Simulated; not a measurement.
# H8Na2Ga2, PBE: a self-consistent calculation at fixed positions

Program: an electronic-structure code (development build), plane waves with its own PAW datasets. The cell matches entry 1536153 of the Crystallography Open Database, at 1.048 times its volume per atom.

## Input

Lengths are in Å, energies in eV and positions fractional. Keys for the starting density, mixing and convergence are left out.

```yaml
crystal:
  lattice:
    - [3.56778, 3.280044, 0.0]
    - [3.56778, -3.280044, 0.0]
    - [0.0, 0.0, -7.157604]
  atoms:
    - { symbol: H, position: [0.1744, 0.1998, 0.75] }
    - { symbol: H, position: [0.8256, 0.8002, 0.25] }
    - { symbol: H, position: [0.1998, 0.1744, 0.25] }
    - { symbol: H, position: [0.8002, 0.8256, 0.75] }
    - { symbol: H, position: [0.6911, 0.3089, 0.572] }
    - { symbol: H, position: [0.3089, 0.6911, 0.072] }
    - { symbol: H, position: [0.3089, 0.6911, 0.428] }
    - { symbol: H, position: [0.6911, 0.3089, 0.928] }
    - { symbol: Na, position: [0.3534, 0.6466, 0.75] }
    - { symbol: Na, position: [0.6466, 0.3534, 0.25] }
    - { symbol: Ga, position: [0.839, 0.161, 0.75] }
    - { symbol: Ga, position: [0.161, 0.839, 0.25] }
kpoints:
  mp_grid: { grid: [4, 4, 3], shift: [0.5, 0.5, 0.0] }
magnetization:
  spin_polarized: false
scf:
  occupations: { method: fermi_dirac }
  lower_state_search: "off"
hamiltonian:
  pseudopotentials: { kind: paw }
  xc: pbe
basis:
  ecutwfc: 420
```

## Result

- Free energy: -10666.9823 eV per cell, -888.9152 eV per atom (its zero depends on the PAW datasets)
- Energy extrapolated to zero smearing: -10666.9823 eV per cell
- Valence electrons: 52
- k-points at the start of the run: 12
- Spin: not polarised

Electrons near each atom are the smooth valence density's integral over a sphere (radii in Å: H 0.66, Na 1.40, Ga 1.40). The spheres may overlap, only waves up to 11 Å⁻¹ are summed, and the values aren't ionic charges.

| Atom | Electrons |
|---|---|
| H 1 | 0.66 |
| H 2 | 0.66 |
| H 3 | 0.66 |
| H 4 | 0.66 |
| H 5 | 0.68 |
| H 6 | 0.68 |
| H 7 | 0.68 |
| H 8 | 0.68 |
| Na 9 | 8.17 |
| Na 10 | 8.17 |
| Ga 11 | 12.44 |
| Ga 12 | 12.44 |

Long-wave Fourier components of the smooth valence density, as its integral over the cell times exp(-iG·r), in electrons:

| h k l | d, Å | Re | Im |
|---|---|---|---|
| 0 1 0 | 4.829 | 2.47 | 0.00 |
| 1 0 0 | 4.829 | 2.47 | 0.00 |
| 0 1 1 | 4.003 | 7.44 | 0.00 |
| 0 1 -1 | 4.003 | -7.44 | 0.00 |
| 1 0 1 | 4.003 | -7.44 | 0.00 |
| 1 0 -1 | 4.003 | 7.44 | 0.00 |
| 0 0 2 | 3.579 | -35.0 | 0.00 |
| 1 1 0 | 3.568 | 34.8 | 0.00 |
| 1 -1 0 | 3.280 | -11.2 | 0.00 |
| 1 -1 1 | 2.982 | -28.6 | 0.00 |
| 1 -1 -1 | 2.982 | 28.6 | 0.00 |
| 0 1 2 | 2.875 | -3.23 | 0.00 |
| 0 1 -2 | 2.875 | -3.23 | 0.00 |
| 1 0 2 | 2.875 | -3.23 | 0.00 |

This state isn't known to be the ground state.
